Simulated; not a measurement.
# Ga9Ru3Tm3, PBE: a self-consistent calculation at fixed positions

Program: an electronic-structure code (development build), plane waves with its own PAW datasets. The cell is strained, with displaced atoms. It was generated, and needn't be a real material.

## Input

Lengths are in Å, energies in eV and positions fractional. Keys for the starting density, mixing and convergence are left out.

```yaml
crystal:
  lattice:
    - [6.112253, -0.037501, -0.010529]
    - [-0.037501, 6.393474, 0.076908]
    - [-0.010529, 0.076908, 6.41404]
  atoms:
    - { symbol: Ga, position: [0.52033, 0.475364, 0.517477] }
    - { symbol: Ga, position: [0.242641, 0.221183, 0.20469] }
    - { symbol: Ga, position: [0.810332, 0.198794, 0.23824] }
    - { symbol: Ga, position: [0.845705, 0.835781, 0.212408] }
    - { symbol: Ga, position: [0.215038, 0.797941, 0.207634] }
    - { symbol: Ga, position: [0.169321, 0.77834, 0.761515] }
    - { symbol: Ga, position: [0.774229, 0.757195, 0.797319] }
    - { symbol: Ga, position: [0.753457, 0.228679, 0.790262] }
    - { symbol: Ga, position: [0.221453, 0.199271, 0.800865] }
    - { symbol: Ru, position: [0.517277, 0.999181, 0.00668] }
    - { symbol: Ru, position: [0.025996, 0.506308, 0.975095] }
    - { symbol: Ru, position: [0.002705, 0.045447, 0.49453] }
    - { symbol: Tm, position: [0.972217, 0.497165, 0.506685] }
    - { symbol: Tm, position: [0.485477, 0.985078, 0.494813] }
    - { symbol: Tm, position: [0.491666, 0.481033, 0.983508] }
kpoints:
  mp_grid: { grid: [3, 3, 3], shift: [0.5, 0.5, 0.5] }
magnetization:
  spin_polarized: false
scf:
  occupations: { method: fermi_dirac }
  lower_state_search: "off"
hamiltonian:
  pseudopotentials: { kind: paw }
  xc: pbe
basis:
  ecutwfc: 420
```

## Result

- Free energy: -90421.1965 eV per cell, -6028.0798 eV per atom (its zero depends on the PAW datasets)
- Energy extrapolated to zero smearing: -90420.6363 eV per cell
- Valence electrons: 234
- k-points at the start of the run: 14
- Spin: not polarised

Electrons near each atom are the smooth valence density's integral over a sphere (radii in Å: Ga 1.40, Ru 1.40, Tm 1.40). The spheres may overlap, only waves up to 11 Å⁻¹ are summed, and the values aren't ionic charges.

| Atom | Electrons |
|---|---|
| Ga 1 | 11.94 |
| Ga 2 | 12.39 |
| Ga 3 | 12.57 |
| Ga 4 | 12.43 |
| Ga 5 | 12.34 |
| Ga 6 | 12.40 |
| Ga 7 | 12.33 |
| Ga 8 | 12.32 |
| Ga 9 | 12.35 |
| Ru 10 | 15.37 |
| Ru 11 | 15.34 |
| Ru 12 | 15.47 |
| Tm 13 | 21.10 |
| Tm 14 | 21.03 |
| Tm 15 | 21.17 |

Long-wave Fourier components of the smooth valence density, as its integral over the cell times exp(-iG·r), in electrons:

| h k l | d, Å | Re | Im |
|---|---|---|---|
| 0 0 1 | 6.413 | 2.50 | 4.52 |
| 0 1 0 | 6.392 | 4.59 | -7.01 |
| 1 0 0 | 6.112 | 5.41 | 0.06 |
| 0 1 1 | 4.582 | -17.6 | -13.1 |
| 0 1 -1 | 4.474 | -13.4 | 15.5 |
| 1 -1 0 | 4.444 | -15.1 | -9.16 |
| 1 0 -1 | 4.431 | -13.9 | -2.04 |
| 1 0 1 | 4.417 | -19.7 | -9.02 |
| 1 1 0 | 4.391 | -13.2 | 4.02 |
| 1 -1 -1 | 3.686 | 7.00 | 2.37 |
| 1 1 1 | 3.647 | 8.48 | 13.2 |
| 1 -1 1 | 3.621 | 21.8 | 1.20 |
| 1 1 -1 | 3.599 | 2.67 | 20.6 |
| 0 0 2 | 3.206 | 21.4 | 5.40 |

This state isn't known to be the ground state.
